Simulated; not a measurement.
# Li4Be2Si2O8, r2SCAN: a self-consistent calculation at fixed positions

Program: an electronic-structure code (development build), plane waves with its own PAW datasets. The cell is a slab in vacuum. It was generated, and needn't be a real material.

## Input

Lengths are in Å, energies in eV and positions fractional. Keys for the starting density, mixing and convergence are left out.

```yaml
crystal:
  lattice:
    - [4.985654, 0.0, 0.0]
    - [-0.074961, -4.512978, 0.0]
    - [0.0, 0.0, 14.345999]
  atoms:
    - { symbol: Li, position: [0.15135, 0.02592, 0.356543] }
    - { symbol: Li, position: [0.839109, 0.465769, 0.145808] }
    - { symbol: Li, position: [0.304566, 0.497876, 0.430064] }
    - { symbol: Li, position: [0.649344, 0.96173, 0.226834] }
    - { symbol: Be, position: [0.312767, 0.521353, 0.229338] }
    - { symbol: Be, position: [0.659029, 0.039252, 0.012532] }
    - { symbol: Si, position: [0.164901, 0.016866, 0.124767] }
    - { symbol: Si, position: [0.837808, 0.460218, 0.33517] }
    - { symbol: O, position: [0.161027, 0.327223, 0.145465] }
    - { symbol: O, position: [0.832767, 0.874859, 0.365366] }
    - { symbol: O, position: [0.151484, 0.413116, 0.315786] }
    - { symbol: O, position: [0.838756, 0.915369, 0.104505] }
    - { symbol: O, position: [0.605537, 0.439151, 0.216451] }
    - { symbol: O, position: [0.346794, 0.909282, 0.008637] }
    - { symbol: O, position: [0.352635, 0.860514, 0.21145] }
    - { symbol: O, position: [0.649094, 0.319677, 0.419405] }
kpoints:
  mp_grid: { grid: [4, 4, 1], shift: [0.5, 0.5, 0.0] }
magnetization:
  spin_polarized: false
scf:
  occupations: { method: fermi_dirac }
  lower_state_search: "off"
hamiltonian:
  pseudopotentials: { kind: paw }
  xc: r2scan
basis:
  ecutwfc: 500
```

## Result

- Free energy: -6843.6530 eV per cell, -427.7283 eV per atom (its zero depends on the PAW datasets)
- Energy extrapolated to zero smearing: -6843.6350 eV per cell
- Valence electrons: 72
- k-points at the start of the run: 8
- Spin: not polarised

Electrons near each atom are the smooth valence density's integral over a sphere (radii in Å: Li 1.40, Be 1.31, Si 1.40, O 0.95). The spheres may overlap, only waves up to 11 Å⁻¹ are summed, and the values aren't ionic charges.

| Atom | Electrons |
|---|---|
| Li 1 | 3.91 |
| Li 2 | 5.21 |
| Li 3 | 3.24 |
| Li 4 | 4.59 |
| Be 5 | 5.44 |
| Be 6 | 2.34 |
| Si 7 | 6.76 |
| Si 8 | 5.44 |
| O 9 | 6.11 |
| O 10 | 5.65 |
| O 11 | 6.00 |
| O 12 | 5.82 |
| O 13 | 5.85 |
| O 14 | 5.64 |
| O 15 | 5.95 |
| O 16 | 5.75 |

Long-wave Fourier components of the smooth valence density, as its integral over the cell times exp(-iG·r), in electrons:

| h k l | d, Å | Re | Im |
|---|---|---|---|
| 0 0 1 | 14.346 | 5.94 | -49.7 |
| 0 0 2 | 7.173 | -9.92 | -1.66 |
| 1 0 0 | 4.985 | -0.80 | -1.09 |
| 0 0 3 | 4.782 | 0.33 | -9.27 |
| 1 0 1 | 4.709 | -0.86 | -8.31 |
| 1 0 -1 | 4.709 | -1.16 | -5.63 |
| 0 1 0 | 4.513 | 1.95 | -1.91 |
| 0 1 1 | 4.305 | 7.61 | 8.49 |
| 0 1 -1 | 4.305 | 12.8 | 2.81 |
| 1 0 2 | 4.093 | -4.26 | 1.44 |
| 1 0 -2 | 4.093 | 2.63 | 0.74 |
| 0 1 2 | 3.820 | 9.70 | -2.99 |
| 0 1 -2 | 3.820 | 5.94 | 5.88 |
| 0 0 4 | 3.587 | -8.45 | 7.33 |

This state isn't known to be the ground state.
